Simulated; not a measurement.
# CH4, a composed functional: a self-consistent calculation at fixed positions

Program: an electronic-structure code (development build), plane waves with its own PAW datasets. The system is an isolated atom, molecule or cluster in a periodic box.

## Input

Lengths are in Å, energies in eV and positions fractional. Keys for the starting density, mixing and convergence are left out.

```yaml
crystal:
  lattice:
    - [11.735305, 0.0, 0.0]
    - [0.0, 11.498499, 0.0]
    - [0.0, 0.0, 11.585134]
  atoms:
    - { symbol: C, position: [0.49869148, 0.505953917, 0.516528104] }
    - { symbol: H, position: [0.575644781, 0.554110799, 0.555645993] }
    - { symbol: H, position: [0.481866055, 0.433094615, 0.57014413] }
    - { symbol: H, position: [0.424355219, 0.566905385, 0.520941798] }
    - { symbol: H, position: [0.516908858, 0.476816854, 0.42985587] }
kpoints:
  mp_grid: { grid: [1, 1, 1], shift: [0.0, 0.0, 0.0] }
magnetization:
  spin_polarized: false
scf:
  occupations: { method: fixed }
  lower_state_search: "off"
hamiltonian:
  pseudopotentials: { kind: paw }
  xc: { exchange: { pbe: 0.58, rpw86: 0.42 }, correlation: lyp }
basis:
  ecutwfc: 420
```

## Result

- Free energy: -317.4542 eV per cell, -63.4908 eV per atom (its zero depends on the PAW datasets)
- Valence electrons: 8
- k-points at the start of the run: 1
- Spin: not polarised

Electrons near each atom are the smooth valence density's integral over a sphere (radii in Å: C 1.06, H 0.66). The spheres may overlap, only waves up to 11 Å⁻¹ are summed, and the values aren't ionic charges.

| Atom | Electrons |
|---|---|
| C 1 | 4.53 |
| H 2 | 0.80 |
| H 3 | 0.91 |
| H 4 | 0.84 |
| H 5 | 0.88 |

Long-wave Fourier components of the smooth valence density, as its integral over the cell times exp(-iG·r), in electrons:

| h k l | d, Å | Re | Im |
|---|---|---|---|
| 1 0 0 | 11.735 | -7.52 | -0.04 |
| 0 0 1 | 11.585 | -7.47 | 0.85 |
| 0 1 0 | 11.498 | -7.50 | 0.33 |
| 1 0 1 | 8.245 | 7.02 | -0.73 |
| 1 0 -1 | 8.245 | 7.03 | 0.84 |
| 1 1 0 | 8.213 | 7.06 | -0.23 |
| 1 -1 0 | 8.213 | 7.06 | 0.27 |
| 0 1 1 | 8.161 | 6.95 | -1.11 |
| 0 1 -1 | 8.161 | 7.07 | 0.43 |
| 1 1 1 | 6.700 | -6.56 | 0.90 |
| 1 1 -1 | 6.700 | -6.66 | -0.43 |
| 1 -1 1 | 6.700 | -6.64 | 0.45 |
| 1 -1 -1 | 6.700 | -6.55 | -1.05 |
| 2 0 0 | 5.868 | 6.26 | 0.07 |

This state isn't known to be the ground state.
